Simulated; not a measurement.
# V4C2, PBE: a self-consistent calculation at fixed positions

Program: an electronic-structure code (development build), plane waves with its own PAW datasets. The cell is a known structure type with other elements put in, at an estimated volume. It was generated, and needn't be a real material.

## Input

Lengths are in Å, energies in eV and positions fractional. Keys for the starting density, mixing and convergence are left out.

```yaml
crystal:
  lattice:
    - [-2.71585337, 2.71585337, 2.28520485]
    - [2.71585337, -2.71585337, 2.28520485]
    - [2.71585337, 2.71585337, -2.28520485]
  atoms:
    - { symbol: V, position: [0.6661, 0.1661, 0.8322], spin: 2, spin_axis: [-0.5971, -0.51008, 0.6191] }
    - { symbol: V, position: [0.1661, 0.3339, 0.5], spin: 2, spin_axis: [0.31281, 0.76562, -0.56213] }
    - { symbol: V, position: [0.3339, 0.8339, 0.1678], spin: 2, spin_axis: [0.54849, 0.57575, -0.60636] }
    - { symbol: V, position: [0.8339, 0.6661, 0.5], spin: 2, spin_axis: [0.10507, 0.02177, -0.99423] }
    - { symbol: C, position: [0.25, 0.25, 0.0] }
    - { symbol: C, position: [0.75, 0.75, 0.0] }
kpoints:
  mp_grid: { grid: [5, 5, 5], shift: [0.5, 0.5, 0.5] }
magnetization:
  noncollinear: true
  spin_orbit: false
scf:
  occupations: { method: fermi_dirac }
hamiltonian:
  pseudopotentials: { kind: paw }
  xc: pbe
basis:
  ecutwfc: 420
```

## Result

- Free energy: -12152.4619 eV per cell, -2025.4103 eV per atom (its zero depends on the PAW datasets)
- Energy extrapolated to zero smearing: -12152.3804 eV per cell
- Valence electrons: 60
- k-points at the start of the run: 75
- Spin: spinor wavefunctions, with every site's spin moment under 0.01 μB

Electrons near each atom are the smooth valence density's integral over a sphere (radii in Å: V 1.40, C 1.06). The spheres may overlap, only waves up to 11 Å⁻¹ are summed, and the values aren't ionic charges.

| Atom | Electrons |
|---|---|
| V 1 | 12.44 |
| V 2 | 12.44 |
| V 3 | 12.44 |
| V 4 | 12.44 |
| C 5 | 3.64 |
| C 6 | 3.64 |

Long-wave Fourier components of the smooth valence density, as the integral over the cell of the density times exp(-iG·r), in electrons:

| h k l | d, Å | Re | Im |
|---|---|---|---|
| 0 0 1 | 3.841 | -4.27 | 0.00 |
| 1 -1 0 | 3.841 | -4.27 | 0.00 |
| 1 -1 1 | 2.716 | -11.1 | 0.00 |
| 1 -1 -1 | 2.716 | -11.1 | 0.00 |
| 1 1 -1 | 2.285 | 23.0 | 0.00 |
| 0 1 1 | 2.145 | 18.3 | 0.00 |
| 0 1 -2 | 2.145 | -18.3 | 0.00 |
| 1 0 1 | 2.145 | -18.3 | 0.00 |
| 1 0 -2 | 2.145 | 18.3 | 0.00 |
| 1 -2 0 | 2.145 | -18.3 | 0.00 |
| 1 -2 1 | 2.145 | 18.3 | 0.00 |
| 2 -1 0 | 2.145 | 18.3 | 0.00 |
| 2 -1 -1 | 2.145 | -18.3 | 0.00 |
| 0 2 -1 | 1.964 | -7.91 | 0.00 |

This state isn't known to be the ground state.
